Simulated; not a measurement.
# Be2Li2Sb2CsSe2In, r2SCAN: a self-consistent calculation at fixed positions

Program: an electronic-structure code (development build), plane waves with its own PAW datasets. The cell is a stack of two films. It was generated, and needn't be a real material.

## Input

Lengths are in Å, energies in eV and positions fractional. Keys for the starting density, mixing and convergence are left out.

```yaml
crystal:
  lattice:
    - [8.027588, 0.042454, 0.031904]
    - [-1.119896, 4.016879, 0.006844]
    - [0.030505, 0.021174, 7.558155]
  atoms:
    - { symbol: Be, position: [0.304486, 0.654263, 0.082552] }
    - { symbol: Be, position: [0.791791, 0.492394, 0.159556] }
    - { symbol: Li, position: [0.371644, 0.196142, 0.272902] }
    - { symbol: Li, position: [0.977133, 0.043898, 0.072047] }
    - { symbol: Sb, position: [0.64276, 0.965724, 0.235003] }
    - { symbol: Sb, position: [0.091621, 0.538738, 0.336969] }
    - { symbol: Cs, position: [0.852542, 0.054078, 0.659373] }
    - { symbol: Se, position: [0.174257, 0.720562, 0.761389] }
    - { symbol: Se, position: [0.573636, 0.397334, 0.550828] }
    - { symbol: In, position: [0.424321, 0.271579, 0.927636] }
kpoints:
  mp_grid: { grid: [3, 5, 3], shift: [0.5, 0.5, 0.0] }
magnetization:
  spin_polarized: false
scf:
  occupations: { method: cold, width: 0.0127 }
  lower_state_search: "off"
hamiltonian:
  pseudopotentials: { kind: paw }
  xc: r2scan
basis:
  ecutwfc: 500
```

## Result

- Free energy: -35849.7321 eV per cell, -3584.9732 eV per atom (its zero depends on the PAW datasets)
- Energy extrapolated to zero smearing: -35849.7320 eV per cell
- Valence electrons: 94
- k-points at the start of the run: 23
- Spin: not polarised

Electrons near each atom are the smooth valence density's integral over a sphere (radii in Å: Be 1.31, Li 1.40, Sb 1.40, Cs 1.40, Se 1.40, In 1.40). The spheres may overlap, only waves up to 11 Å⁻¹ are summed, and the values aren't ionic charges.

| Atom | Electrons |
|---|---|
| Be 1 | 1.67 |
| Be 2 | 1.71 |
| Li 3 | 2.81 |
| Li 4 | 2.55 |
| Sb 5 | 13.15 |
| Sb 6 | 13.07 |
| Cs 7 | 6.76 |
| Se 8 | 14.87 |
| Se 9 | 14.93 |
| In 10 | 11.38 |

Long-wave Fourier components of the smooth valence density, as its integral over the cell times exp(-iG·r), in electrons:

| h k l | d, Å | Re | Im |
|---|---|---|---|
| 1 0 0 | 7.744 | -8.95 | -4.46 |
| 0 0 1 | 7.558 | -8.22 | -0.12 |
| 1 0 1 | 5.434 | 9.23 | -8.58 |
| 1 0 -1 | 5.384 | -13.3 | -10.1 |
| 1 -1 0 | 4.031 | -12.8 | -6.09 |
| 0 1 0 | 4.023 | -8.18 | -2.81 |
| 2 0 0 | 3.872 | 6.70 | -24.9 |
| 0 0 2 | 3.779 | -14.5 | 1.94 |
| 0 1 1 | 3.559 | 10.4 | -4.53 |
| 1 -1 -1 | 3.558 | -13.4 | -2.79 |
| 1 -1 1 | 3.555 | 20.1 | 6.59 |
| 0 1 -1 | 3.543 | 15.0 | 4.71 |
| 2 0 1 | 3.459 | -11.7 | 12.4 |
| 2 0 -1 | 3.433 | 4.21 | 21.5 |

This state isn't known to be the ground state.
